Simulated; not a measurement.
# Ge2Ag2K, PBE: a self-consistent calculation at fixed positions

Program: an electronic-structure code (development build), plane waves with its own PAW datasets. The cell is a known structure type with other elements put in, at an estimated volume. It was generated, and needn't be a real material.

## Input

Lengths are in Å, energies in eV and positions fractional. Keys for the starting density, mixing and convergence are left out.

```yaml
crystal:
  lattice:
    - [0.0, 4.609707, 0.0]
    - [4.609707, 0.0, 0.0]
    - [2.304853, 2.304853, -5.379669]
  atoms:
    - { symbol: Ge, position: [0.38, 0.38, 0.24] }
    - { symbol: Ge, position: [0.62, 0.62, 0.76] }
    - { symbol: Ag, position: [0.75, 0.25, 0.5] }
    - { symbol: Ag, position: [0.25, 0.75, 0.5] }
    - { symbol: K, position: [0.0, 0.0, 0.0] }
kpoints:
  mp_grid: { grid: [4, 4, 4], shift: [0.0, 0.0, 0.5] }
magnetization:
  spin_polarized: false
scf:
  occupations: { method: fermi_dirac }
  lower_state_search: "off"
hamiltonian:
  pseudopotentials: { kind: paw }
  xc: pbe
basis:
  ecutwfc: 420
```

## Result

- Free energy: -25308.8898 eV per cell, -5061.7780 eV per atom (its zero depends on the PAW datasets)
- Energy extrapolated to zero smearing: -25308.8368 eV per cell
- Valence electrons: 75
- k-points at the start of the run: 11
- Spin: not polarised

Electrons near each atom are the smooth valence density's integral over a sphere (radii in Å: Ge 1.40, Ag 1.40, K 1.40). The spheres may overlap, only waves up to 11 Å⁻¹ are summed, and the values aren't ionic charges.

| Atom | Electrons |
|---|---|
| Ge 1 | 12.82 |
| Ge 2 | 12.82 |
| Ag 3 | 18.08 |
| Ag 4 | 18.08 |
| K 5 | 7.87 |

Long-wave Fourier components of the smooth valence density, as its integral over the cell times exp(-iG·r), in electrons:

| h k l | d, Å | Re | Im |
|---|---|---|---|
| 0 0 1 | 5.380 | -24.3 | 0.00 |
| 0 1 0 | 4.237 | -10.1 | 0.00 |
| 0 1 1 | 4.237 | -10.1 | 0.00 |
| 1 0 0 | 4.237 | -10.1 | 0.00 |
| 1 0 1 | 4.237 | -10.1 | 0.00 |
| 1 -1 0 | 3.260 | -1.14 | 0.00 |
| 1 1 1 | 3.260 | -1.14 | 0.00 |
| 0 1 2 | 2.831 | 16.6 | 0.00 |
| 0 1 -1 | 2.831 | 16.6 | 0.00 |
| 1 0 2 | 2.831 | 16.6 | 0.00 |
| 1 0 -1 | 2.831 | 16.6 | 0.00 |
| 1 1 2 | 2.788 | 29.7 | 0.00 |
| 1 -1 1 | 2.788 | 29.7 | 0.00 |
| 1 -1 -1 | 2.788 | 29.7 | 0.00 |

This state isn't known to be the ground state.
